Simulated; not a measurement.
# Sb4Pd4, r2SCAN: a self-consistent calculation at fixed positions

Program: an electronic-structure code (development build), plane waves with its own PAW datasets. The cell is a crystal's, with a point defect. It was generated, and needn't be a real material.

## Input

Lengths are in Å, energies in eV and positions fractional. Keys for the starting density, mixing and convergence are left out.

```yaml
crystal:
  lattice:
    - [6.416026, 0.06504, -0.068353]
    - [0.039157, 3.96105, -0.033341]
    - [-0.073992, -0.059948, 6.832223]
  atoms:
    - { symbol: Sb, position: [0.197902, 0.189335, 0.570133] }
    - { symbol: Sb, position: [0.309261, 0.687901, 0.10147] }
    - { symbol: Pd, position: [0.679009, 0.259171, 0.970213] }
    - { symbol: Sb, position: [0.779193, 0.752209, 0.427001] }
    - { symbol: Pd, position: [0.987791, 0.23092, 0.179185] }
    - { symbol: Pd, position: [0.470214, 0.714438, 0.676857] }
    - { symbol: Pd, position: [0.484527, 0.288264, 0.322459] }
    - { symbol: Sb, position: [0.998365, 0.774981, 0.827816] }
kpoints:
  mp_grid: { grid: [3, 5, 3], shift: [0.0, 0.0, 0.0] }
magnetization:
  spin_polarized: false
scf:
  occupations: { method: fermi_dirac }
  lower_state_search: "off"
hamiltonian:
  pseudopotentials: { kind: paw }
  xc: r2scan
basis:
  ecutwfc: 500
```

## Result

- Free energy: -53939.2072 eV per cell, -6742.4009 eV per atom (its zero depends on the PAW datasets)
- Energy extrapolated to zero smearing: -53939.1429 eV per cell
- Valence electrons: 132
- k-points at the start of the run: 23
- Spin: not polarised

Electrons near each atom are the smooth valence density's integral over a sphere (radii in Å: Sb 1.40, Pd 1.40). The spheres may overlap, only waves up to 11 Å⁻¹ are summed, and the values aren't ionic charges.

| Atom | Electrons |
|---|---|
| Sb 1 | 13.18 |
| Sb 2 | 13.16 |
| Pd 3 | 17.25 |
| Sb 4 | 13.06 |
| Pd 5 | 17.32 |
| Pd 6 | 17.27 |
| Pd 7 | 17.49 |
| Sb 8 | 13.12 |

Long-wave Fourier components of the smooth valence density, as its integral over the cell times exp(-iG·r), in electrons:

| h k l | d, Å | Re | Im |
|---|---|---|---|
| 0 0 1 | 6.830 | 1.75 | -8.21 |
| 1 0 0 | 6.414 | -8.10 | -0.17 |
| 1 0 -1 | 4.726 | 6.95 | 7.59 |
| 1 0 1 | 4.627 | 12.7 | 5.69 |
| 0 1 0 | 3.960 | -3.82 | -6.38 |
| 0 1 -1 | 3.451 | 23.4 | -10.7 |
| 0 0 2 | 3.415 | -2.18 | -6.42 |
| 0 1 1 | 3.401 | -29.4 | -3.15 |
| 1 1 0 | 3.400 | 15.4 | -1.39 |
| 1 -1 0 | 3.340 | 7.82 | 2.26 |
| 2 0 0 | 3.207 | 14.3 | 3.36 |
| 1 1 -1 | 3.075 | 26.5 | 7.66 |
| 1 0 -2 | 3.041 | 24.5 | 10.3 |
| 1 1 1 | 3.013 | 34.9 | 6.45 |

This state isn't known to be the ground state.
